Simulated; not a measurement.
# Si2Lu2Al, PBE: a self-consistent calculation at fixed positions

Program: an electronic-structure code (development build), plane waves with its own PAW datasets. The cell is a known structure type with other elements put in, at an estimated volume. It was generated, and needn't be a real material.

## Input

Lengths are in Å, energies in eV and positions fractional. Keys for the starting density, mixing and convergence are left out.

```yaml
crystal:
  lattice:
    - [0.0, 0.0, 4.033656]
    - [4.288588, -2.875652, 2.016828]
    - [4.288588, 2.875652, -2.016828]
  atoms:
    - { symbol: Si, position: [0.79, 0.71, 0.29] }
    - { symbol: Si, position: [0.21, 0.29, 0.71] }
    - { symbol: Lu, position: [0.5, 0.71218, 0.71218] }
    - { symbol: Lu, position: [0.5, 0.28782, 0.28782] }
    - { symbol: Al, position: [0.0, 0.0, 0.0] }
kpoints:
  mp_grid: { grid: [5, 4, 4], shift: [0.5, 0.5, 0.5] }
magnetization:
  spin_polarized: false
scf:
  occupations: { method: fermi_dirac }
  lower_state_search: "off"
hamiltonian:
  pseudopotentials: { kind: paw }
  xc: pbe
basis:
  ecutwfc: 420
```

## Result

- Free energy: -31277.3579 eV per cell, -6255.4716 eV per atom (its zero depends on the PAW datasets)
- Energy extrapolated to zero smearing: -31277.3232 eV per cell
- Valence electrons: 61
- k-points at the start of the run: 26
- Spin: not polarised

Electrons near each atom are the smooth valence density's integral over a sphere (radii in Å: Si 1.40, Lu 1.40, Al 1.40). The spheres may overlap, only waves up to 11 Å⁻¹ are summed, and the values aren't ionic charges.

| Atom | Electrons |
|---|---|
| Si 1 | 3.48 |
| Si 2 | 3.48 |
| Lu 3 | 22.90 |
| Lu 4 | 22.90 |
| Al 5 | 2.12 |

Long-wave Fourier components of the smooth valence density, as its integral over the cell times exp(-iG·r), in electrons:

| h k l | d, Å | Re | Im |
|---|---|---|---|
| 0 0 1 | 4.777 | -9.55 | 0.00 |
| 0 1 0 | 4.777 | -9.55 | 0.00 |
| 0 1 1 | 4.289 | -30.4 | 0.00 |
| 1 0 -1 | 3.650 | 6.48 | 0.00 |
| 1 1 0 | 3.650 | 6.48 | 0.00 |
| 1 0 0 | 3.302 | -34.8 | 0.00 |
| 1 1 -1 | 3.302 | -34.8 | 0.00 |
| 0 1 -1 | 2.876 | 32.1 | 0.00 |
| 1 0 -2 | 2.616 | 28.4 | 0.00 |
| 1 1 1 | 2.616 | 28.4 | 0.00 |
| 1 2 0 | 2.616 | 28.4 | 0.00 |
| 1 -1 -1 | 2.616 | 28.4 | 0.00 |
| 0 1 2 | 2.560 | 20.1 | 0.00 |
| 0 2 1 | 2.560 | 20.1 | 0.00 |

This state isn't known to be the ground state.
